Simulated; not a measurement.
# PbZn2, PBE0: a self-consistent calculation at fixed positions

Program: an electronic-structure code (development build), plane waves with its own PAW datasets. The cell is a known structure type with other elements put in, then strained and with its atoms displaced. It was generated, and needn't be a real material.

## Input

Lengths are in Å, energies in eV and positions fractional. Keys for the starting density, mixing and convergence are left out.

```yaml
crystal:
  lattice:
    - [-0.009595, 3.298416, 3.340543]
    - [3.383412, -0.016207, 3.347154]
    - [3.351838, 3.273454, 0.015368]
  atoms:
    - { symbol: Pb, position: [0.995735, 0.985056, 0.003467] }
    - { symbol: Zn, position: [0.26466, 0.238504, 0.253857] }
    - { symbol: Zn, position: [0.757135, 0.728951, 0.746707] }
kpoints:
  mp_grid: { grid: [3, 3, 3], shift: [0, 0, 0] }
magnetization:
  spin_polarized: false
scf:
  occupations: { method: fermi_dirac, width: 0.0245 }
hamiltonian:
  pseudopotentials: { kind: paw }
  xc: pbe0
basis:
  ecutwfc: 420
```

## Result

The hybrid ran on the mesh above. Its free energy and density were then corrected to a 5×5×5 mesh, by adding the change that a PBE run showed between the two meshes.

- Free energy: -18544.0605 eV per cell, -6181.3535 eV per atom (its zero depends on the PAW datasets)
- Valence electrons: 38
- k-points at the start of the run: 14
- Spin: not polarised

Electrons near each atom are the smooth valence density's integral over a sphere (radii in Å: Pb 1.40, Zn 1.40). The spheres may overlap, only waves up to 11 Å⁻¹ are summed, and the values aren't ionic charges.

| Atom | Electrons |
|---|---|
| Pb 1 | 12.10 |
| Zn 2 | 11.02 |
| Zn 3 | 11.02 |

Long-wave Fourier components of the smooth valence density, as its integral over the cell times exp(-iG·r), in electrons:

| h k l | d, Å | Re | Im |
|---|---|---|---|
| 0 1 0 | 3.870 | 8.75 | 0.82 |
| 1 0 0 | 3.860 | 8.88 | 0.28 |
| 1 1 1 | 3.845 | 10.7 | 0.97 |
| 0 0 1 | 3.822 | 8.84 | -0.20 |
| 0 1 1 | 3.372 | -9.43 | -1.19 |
| 1 1 0 | 3.336 | -9.50 | 0.41 |
| 1 0 1 | 3.294 | -9.40 | 1.28 |
| 1 2 1 | 2.380 | 19.9 | 3.01 |
| 1 -1 0 | 2.371 | 19.9 | -2.86 |
| 1 0 -1 | 2.364 | 20.0 | -0.71 |
| 2 1 1 | 2.347 | 19.8 | 0.15 |
| 1 1 2 | 2.342 | 19.8 | 0.85 |
| 0 1 -1 | 2.341 | 19.8 | 2.13 |
| 0 2 1 | 2.037 | 5.34 | 0.93 |

This state isn't known to be the ground state.
